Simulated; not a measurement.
# SrN2Cr2, r2SCAN: a self-consistent calculation at fixed positions

Program: an electronic-structure code (development build), plane waves with its own PAW datasets. The cell is a known structure type with other elements put in, at an estimated volume. It was generated, and needn't be a real material.

## Input

Lengths are in Å, energies in eV and positions fractional. Keys for the starting density, mixing and convergence are left out.

```yaml
crystal:
  lattice:
    - [1.707089, 2.956759, 0.0]
    - [-1.707089, 2.956759, 0.0]
    - [0.0, 0.0, 5.878028]
  atoms:
    - { symbol: Sr, position: [0.0, 0.0, 0.0] }
    - { symbol: "N", position: [0.33333, 0.33334, 0.2759] }
    - { symbol: "N", position: [0.66667, 0.66666, 0.7241] }
    - { symbol: Cr, position: [0.33333, 0.33334, 0.622] }
    - { symbol: Cr, position: [0.66667, 0.66666, 0.378] }
kpoints:
  mp_grid: { grid: [6, 6, 3], shift: [0.0, 0.0, 0.0] }
magnetization:
  spin_polarized: false
scf:
  occupations: { method: tetrahedron }
  lower_state_search: "off"
hamiltonian:
  pseudopotentials: { kind: paw }
  xc: r2scan
basis:
  ecutwfc: 500
```

## Result

- Free energy: -11091.3145 eV per cell, -2218.2629 eV per atom (its zero depends on the PAW datasets)
- Valence electrons: 48
- k-points at the start of the run: 17
- Spin: not polarised

Electrons near each atom are the smooth valence density's integral over a sphere (radii in Å: Sr 1.40, N 1.02, Cr 1.40). The spheres may overlap, only waves up to 11 Å⁻¹ are summed, and the values aren't ionic charges.

| Atom | Electrons |
|---|---|
| Sr 1 | 8.42 |
| N 2 | 4.96 |
| N 3 | 4.96 |
| Cr 4 | 14.10 |
| Cr 5 | 14.10 |

Long-wave Fourier components of the smooth valence density, as its integral over the cell times exp(-iG·r), in electrons:

| h k l | d, Å | Re | Im |
|---|---|---|---|
| 0 0 1 | 5.878 | -11.4 | 0.00 |
| 0 1 0 | 2.957 | -8.14 | 0.00 |
| 1 0 0 | 2.957 | -8.14 | 0.00 |
| 1 1 0 | 2.957 | -8.14 | 0.00 |
| 0 0 2 | 2.939 | -1.11 | 0.00 |
| 0 1 1 | 2.641 | 15.7 | 0.00 |
| 0 1 -1 | 2.641 | 5.55 | 0.00 |
| 1 0 1 | 2.641 | 15.7 | 0.00 |
| 1 0 -1 | 2.641 | 5.55 | 0.00 |
| 1 1 1 | 2.641 | 5.55 | 0.00 |
| 1 1 -1 | 2.641 | 15.7 | 0.00 |
| 0 1 2 | 2.084 | -6.31 | 0.00 |
| 0 1 -2 | 2.084 | 15.1 | 0.00 |
| 1 0 2 | 2.084 | -6.31 | 0.00 |

This state isn't known to be the ground state.
